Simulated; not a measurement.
# Mg2Ba2Si2, r2SCAN with spin-orbit coupling: a self-consistent calculation at fixed positions

Program: an electronic-structure code (development build), plane waves with its own PAW datasets. The cell is strained, with displaced atoms. It was generated, and needn't be a real material.

## Input

Lengths are in Å, energies in eV and positions fractional. Keys for the starting density, mixing and convergence are left out.

```yaml
crystal:
  lattice:
    - [4.643348, -0.061566, 0.049587]
    - [-0.061566, 4.702877, 0.031698]
    - [0.084653, 0.054113, 8.158132]
  atoms:
    - { symbol: Mg, position: [0.987649, 0.997633, 0.994852] }
    - { symbol: Mg, position: [0.48987, 0.493041, 0.993043] }
    - { symbol: Ba, position: [0.502612, 0.994735, 0.659007] }
    - { symbol: Ba, position: [0.01993, 0.490406, 0.338471] }
    - { symbol: Si, position: [0.486579, 0.018957, 0.203459] }
    - { symbol: Si, position: [0.005263, 0.507549, 0.79733] }
kpoints:
  mp_grid: { grid: [4, 4, 3], shift: [0.0, 0.0, 0.5] }
magnetization:
  noncollinear: true
  spin_orbit: true
scf:
  occupations: { method: fermi_dirac }
hamiltonian:
  pseudopotentials: { kind: paw_fr }
  xc: r2scan
basis:
  ecutwfc: 500
```

## Result

- Free energy: -17035.1867 eV per cell, -2839.1978 eV per atom (its zero depends on the PAW datasets)
- Energy extrapolated to zero smearing: -17035.1747 eV per cell
- Valence electrons: 48
- k-points at the start of the run: 26
- Spin: spinor wavefunctions, with every site's spin moment under 0.01 μB

Electrons near each atom are the smooth valence density's integral over a sphere (radii in Å: Mg 1.40, Ba 1.40, Si 1.40). The spheres may overlap, only waves up to 11 Å⁻¹ are summed, and the values aren't ionic charges.

| Atom | Electrons |
|---|---|
| Mg 1 | 8.89 |
| Mg 2 | 8.90 |
| Ba 3 | 7.37 |
| Ba 4 | 7.37 |
| Si 5 | 3.13 |
| Si 6 | 3.16 |

Long-wave Fourier components of the smooth valence density, as the integral over the cell of the density times exp(-iG·r), in electrons:

| h k l | d, Å | Re | Im |
|---|---|---|---|
| 0 0 1 | 8.156 | 11.9 | 0.63 |
| 0 1 0 | 4.701 | 0.00 | -0.59 |
| 1 0 0 | 4.641 | -0.04 | -0.85 |
| 0 1 1 | 4.098 | -0.85 | 4.44 |
| 0 0 2 | 4.078 | 7.52 | 1.16 |
| 1 0 1 | 4.071 | -0.65 | -4.44 |
| 0 1 -1 | 4.049 | 0.68 | -4.82 |
| 1 0 -1 | 3.998 | 0.82 | 5.05 |
| 1 -1 0 | 3.348 | 3.76 | 1.22 |
| 1 1 0 | 3.260 | 4.01 | 1.83 |
| 1 -1 1 | 3.103 | 17.8 | 0.57 |
| 0 1 2 | 3.102 | 0.32 | -8.10 |
| 1 0 2 | 3.096 | 0.34 | 8.03 |
| 1 -1 -1 | 3.091 | 17.4 | -0.41 |

This state isn't known to be the ground state.
